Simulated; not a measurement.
# Ga8N8, r2SCAN: a self-consistent calculation at fixed positions

Program: an electronic-structure code (development build), plane waves with its own PAW datasets. The cell is a slab in vacuum. It was generated, and needn't be a real material.

## Input

Lengths are in Å, energies in eV and positions fractional. Keys for the starting density, mixing and convergence are left out.

```yaml
crystal:
  lattice:
    - [3.239158, 0.0, 0.0]
    - [-1.618378, 2.78307, 0.0]
    - [0.0, 0.0, 32.131837]
  atoms:
    - { symbol: Ga, position: [0.677788, 0.38178, 0.128966] }
    - { symbol: Ga, position: [0.562128, 0.278213, 0.296853] }
    - { symbol: Ga, position: [0.684052, 0.369372, 0.460534] }
    - { symbol: Ga, position: [0.677895, 0.291098, 0.616645] }
    - { symbol: Ga, position: [0.198494, 0.61418, 0.057023] }
    - { symbol: Ga, position: [0.255014, 0.595137, 0.207954] }
    - { symbol: Ga, position: [0.272323, 0.64275, 0.372185] }
    - { symbol: Ga, position: [0.307898, 0.657145, 0.542161] }
    - { symbol: "N", position: [0.587193, 0.275505, 0.025103] }
    - { symbol: "N", position: [0.570029, 0.190683, 0.194991] }
    - { symbol: "N", position: [0.498093, 0.23845, 0.354313] }
    - { symbol: "N", position: [0.659603, 0.338978, 0.527908] }
    - { symbol: "N", position: [0.319703, 0.69089, 0.109181] }
    - { symbol: "N", position: [0.390182, 0.667021, 0.282503] }
    - { symbol: "N", position: [0.312344, 0.710087, 0.446975] }
    - { symbol: "N", position: [0.273003, 0.706613, 0.601397] }
kpoints:
  mp_grid: { grid: [6, 6, 1], shift: [0.0, 0.0, 0.0] }
magnetization:
  spin_polarized: false
scf:
  occupations: { method: fermi_dirac }
  lower_state_search: "off"
hamiltonian:
  pseudopotentials: { kind: paw }
  xc: r2scan
basis:
  ecutwfc: 500
```

## Result

- Free energy: -33400.3638 eV per cell, -2087.5227 eV per atom (its zero depends on the PAW datasets)
- Energy extrapolated to zero smearing: -33400.3204 eV per cell
- Valence electrons: 144
- k-points at the start of the run: 20
- Spin: not polarised

Electrons near each atom are the smooth valence density's integral over a sphere (radii in Å: Ga 1.40, N 1.02). The spheres may overlap, only waves up to 11 Å⁻¹ are summed, and the values aren't ionic charges.

| Atom | Electrons |
|---|---|
| Ga 1 | 12.64 |
| Ga 2 | 13.58 |
| Ga 3 | 12.89 |
| Ga 4 | 12.96 |
| Ga 5 | 12.95 |
| Ga 6 | 12.87 |
| Ga 7 | 12.78 |
| Ga 8 | 13.13 |
| N 9 | 4.54 |
| N 10 | 5.08 |
| N 11 | 5.17 |
| N 12 | 5.04 |
| N 13 | 5.18 |
| N 14 | 5.14 |
| N 15 | 5.00 |
| N 16 | 5.22 |

Long-wave Fourier components of the smooth valence density, as its integral over the cell times exp(-iG·r), in electrons:

| h k l | d, Å | Re | Im |
|---|---|---|---|
| 0 0 1 | 32.132 | -30.1 | -54.4 |
| 0 0 2 | 16.066 | 16.6 | -26.8 |
| 0 0 3 | 10.711 | -4.06 | 0.88 |
| 0 0 4 | 8.033 | -10.7 | -22.2 |
| 0 0 5 | 6.426 | 3.09 | -3.15 |
| 0 0 6 | 5.355 | -2.93 | 1.26 |
| 0 0 7 | 4.590 | -6.58 | -17.6 |
| 0 0 8 | 4.016 | -1.67 | 4.59 |
| 0 0 9 | 3.570 | -1.61 | 1.66 |
| 0 0 10 | 3.213 | -1.99 | -10.0 |
| 0 0 11 | 2.921 | 18.8 | -15.2 |
| 1 0 0 | 2.800 | -37.7 | -12.5 |
| 1 -1 0 | 2.799 | -51.4 | -7.93 |
| 1 0 1 | 2.790 | 1.72 | 15.1 |

This state isn't known to be the ground state.
